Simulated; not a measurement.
# V4Eu2, PBE: a self-consistent calculation at fixed positions

Program: an electronic-structure code (development build), plane waves with its own PAW datasets. The cell is a known structure type with other elements put in, then strained and with its atoms displaced. It was generated, and needn't be a real material.

## Input

Lengths are in Å, energies in eV and positions fractional. Keys for the starting density, mixing and convergence are left out.

```yaml
crystal:
  lattice:
    - [-0.006097, 3.684227, 3.692714]
    - [3.684392, -0.001262, 3.687878]
    - [3.687851, 3.682851, -0.004721]
  atoms:
    - { symbol: V, position: [0.605381, 0.636606, 0.610266] }
    - { symbol: V, position: [0.110536, 0.632535, 0.606728] }
    - { symbol: V, position: [0.581006, 0.622241, 0.140088] }
    - { symbol: V, position: [0.652682, 0.105132, 0.617088] }
    - { symbol: Eu, position: [0.991075, 0.026908, 0.004294] }
    - { symbol: Eu, position: [0.257456, 0.255868, 0.280873] }
kpoints:
  mp_grid: { grid: [4, 4, 4], shift: [0.0, 0.0, 0.5] }
magnetization:
  spin_polarized: false
scf:
  occupations: { method: fermi_dirac }
  lower_state_search: "off"
hamiltonian:
  pseudopotentials: { kind: paw }
  xc: pbe
basis:
  ecutwfc: 420
```

## Result

- Free energy: -29167.3139 eV per cell, -4861.2190 eV per atom (its zero depends on the PAW datasets)
- Energy extrapolated to zero smearing: -29166.6741 eV per cell
- Valence electrons: 86
- k-points at the start of the run: 32
- Spin: not polarised

Electrons near each atom are the smooth valence density's integral over a sphere (radii in Å: V 1.40, Eu 1.40). The spheres may overlap, only waves up to 11 Å⁻¹ are summed, and the values aren't ionic charges.

| Atom | Electrons |
|---|---|
| V 1 | 12.44 |
| V 2 | 12.52 |
| V 3 | 12.49 |
| V 4 | 12.47 |
| Eu 5 | 15.12 |
| Eu 6 | 15.15 |

Long-wave Fourier components of the smooth valence density, as its integral over the cell times exp(-iG·r), in electrons:

| h k l | d, Å | Re | Im |
|---|---|---|---|
| 1 0 0 | 4.264 | -3.22 | 1.40 |
| 0 0 1 | 4.262 | -7.01 | -0.69 |
| 0 1 0 | 4.257 | -1.06 | 1.67 |
| 1 1 1 | 4.255 | 2.97 | -5.69 |
| 1 1 0 | 3.693 | 3.30 | 0.08 |
| 0 1 1 | 3.689 | -0.01 | 0.24 |
| 1 0 1 | 3.684 | -2.52 | 3.00 |
| 1 0 -1 | 2.613 | 16.9 | -2.06 |
| 2 1 1 | 2.608 | 15.8 | -4.98 |
| 0 1 -1 | 2.608 | 16.4 | -3.75 |
| 1 -1 0 | 2.608 | 16.5 | 6.30 |
| 1 2 1 | 2.607 | 15.8 | -4.15 |
| 1 1 2 | 2.606 | 15.6 | -5.21 |
| 2 1 0 | 2.228 | 11.2 | 19.5 |

This state isn't known to be the ground state.
